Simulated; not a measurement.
# Si4Tb4, PBE: a self-consistent calculation at fixed positions

Program: an electronic-structure code (development build), plane waves with its own PAW datasets. The cell is a known structure type with other elements put in, then strained and with its atoms displaced. It was generated, and needn't be a real material.

## Input

Lengths are in Å, energies in eV and positions fractional. Keys for the starting density, mixing and convergence are left out.

```yaml
crystal:
  lattice:
    - [7.897477, 0.080655, -0.065947]
    - [0.038433, 3.686588, 0.081723]
    - [-0.047289, 0.122979, 5.661237]
  atoms:
    - { symbol: Si, position: [0.041485, 0.170261, 0.609778] }
    - { symbol: Si, position: [0.452385, 0.673708, 0.112382] }
    - { symbol: Si, position: [0.540954, 0.276475, 0.929577] }
    - { symbol: Si, position: [0.963386, 0.867118, 0.322134] }
    - { symbol: Tb, position: [0.121945, 0.340081, 0.133033] }
    - { symbol: Tb, position: [0.302205, 0.777367, 0.654206] }
    - { symbol: Tb, position: [0.71597, 0.224259, 0.374212] }
    - { symbol: Tb, position: [0.808793, 0.671374, 0.898921] }
kpoints:
  mp_grid: { grid: [3, 5, 3], shift: [0.5, 0.0, 0.0] }
magnetization:
  spin_polarized: false
scf:
  occupations: { method: fermi_dirac }
  lower_state_search: "off"
hamiltonian:
  pseudopotentials: { kind: paw }
  xc: pbe
basis:
  ecutwfc: 420
```

## Result

- Free energy: -42298.2263 eV per cell, -5287.2783 eV per atom (its zero depends on the PAW datasets)
- Energy extrapolated to zero smearing: -42296.7764 eV per cell
- Valence electrons: 92
- k-points at the start of the run: 23
- Spin: not polarised

Electrons near each atom are the smooth valence density's integral over a sphere (radii in Å: Si 1.40, Tb 1.40). The spheres may overlap, only waves up to 11 Å⁻¹ are summed, and the values aren't ionic charges.

| Atom | Electrons |
|---|---|
| Si 1 | 3.76 |
| Si 2 | 3.77 |
| Si 3 | 3.89 |
| Si 4 | 4.18 |
| Tb 5 | 17.23 |
| Tb 6 | 17.01 |
| Tb 7 | 17.14 |
| Tb 8 | 17.07 |

Long-wave Fourier components of the smooth valence density, as its integral over the cell times exp(-iG·r), in electrons:

| h k l | d, Å | Re | Im |
|---|---|---|---|
| 1 0 0 | 7.895 | 9.66 | 4.48 |
| 0 0 1 | 5.657 | 4.69 | -2.05 |
| 1 0 -1 | 4.636 | 3.46 | 9.07 |
| 1 0 1 | 4.561 | 16.1 | -4.41 |
| 2 0 0 | 3.948 | -26.5 | -1.79 |
| 0 1 0 | 3.683 | -8.09 | -0.02 |
| 1 1 0 | 3.365 | 1.15 | -5.86 |
| 1 -1 0 | 3.311 | -11.7 | 4.29 |
| 2 0 -1 | 3.264 | 29.2 | 4.49 |
| 2 0 1 | 3.211 | -15.2 | -8.41 |
| 0 1 1 | 3.151 | -42.3 | 5.23 |
| 0 1 -1 | 3.026 | 16.0 | 1.88 |
| 1 1 1 | 2.935 | -22.2 | -0.49 |
| 1 -1 -1 | 2.918 | 9.23 | -1.64 |

This state isn't known to be the ground state.
